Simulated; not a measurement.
# HfSnCo2, HSE06: a self-consistent calculation at fixed positions

Program: an electronic-structure code (development build), plane waves with its own PAW datasets. The cell is a known structure type with other elements put in, at an estimated volume. It was generated, and needn't be a real material.

## Input

Lengths are in Å, energies in eV and positions fractional. Keys for the starting density, mixing and convergence are left out.

```yaml
crystal:
  lattice:
    - [0.0, 3.161771, 3.161771]
    - [3.161771, 0.0, 3.161771]
    - [3.161771, 3.161771, 0.0]
  atoms:
    - { symbol: Hf, position: [0.5, 0.5, 0.5] }
    - { symbol: Sn, position: [0.0, 0.0, 0.0] }
    - { symbol: Co, position: [0.25, 0.25, 0.25], spin: 3.0 }
    - { symbol: Co, position: [0.75, 0.75, 0.75], spin: 3.0 }
kpoints:
  mp_grid: { grid: [5, 5, 5], shift: [0, 0, 0] }
magnetization:
  spin_polarized: true
scf:
  occupations: { method: fermi_dirac }
hamiltonian:
  pseudopotentials: { kind: paw }
  xc: hse06
basis:
  ecutwfc: 420
```

## Result

- Free energy: -32000.1804 eV per cell, -8000.0451 eV per atom (its zero depends on the PAW datasets)
- Energy extrapolated to zero smearing: -32000.1598 eV per cell
- Valence electrons: 74
- k-points at the start of the run: 10
- Spin: collinear
- Total spin moment of the cell: about 2.3 μB

Electrons near each atom are the smooth valence density's integral over a sphere (radii in Å: Hf 1.40, Sn 1.40, Co 1.39). The spheres may overlap, only waves up to 11 Å⁻¹ are summed, and the values aren't ionic charges. The spin moments are the program's own, from other spheres that don't overlap.

| Atom | Electrons | Spin moment, μB |
|---|---|---|
| Hf 1 | 24.02 | -0.29 |
| Sn 2 | 12.46 | 0.01 |
| Co 3 | 16.80 | 1.55 |
| Co 4 | 16.80 | 1.55 |

Long-wave Fourier components of the smooth valence density, as its integral over the cell times exp(-iG·r), in electrons:

| h k l | d, Å | Re | Im |
|---|---|---|---|
| 0 0 1 | 3.651 | -9.95 | 0.00 |
| 0 1 0 | 3.651 | -9.95 | 0.00 |
| 1 0 0 | 3.651 | -9.95 | 0.00 |
| 1 1 1 | 3.651 | -9.95 | 0.00 |
| 0 1 1 | 3.162 | 0.51 | 0.00 |
| 1 0 1 | 3.162 | 0.51 | 0.00 |
| 1 1 0 | 3.162 | 0.51 | 0.00 |
| 0 1 -1 | 2.236 | 40.6 | 0.00 |
| 1 0 -1 | 2.236 | 40.6 | 0.00 |
| 1 1 2 | 2.236 | 40.6 | 0.00 |
| 1 2 1 | 2.236 | 40.6 | 0.00 |
| 1 -1 0 | 2.236 | 40.6 | 0.00 |
| 2 1 1 | 2.236 | 40.6 | 0.00 |
| 1 1 -1 | 1.907 | -6.55 | 0.00 |

This state isn't known to be the ground state.
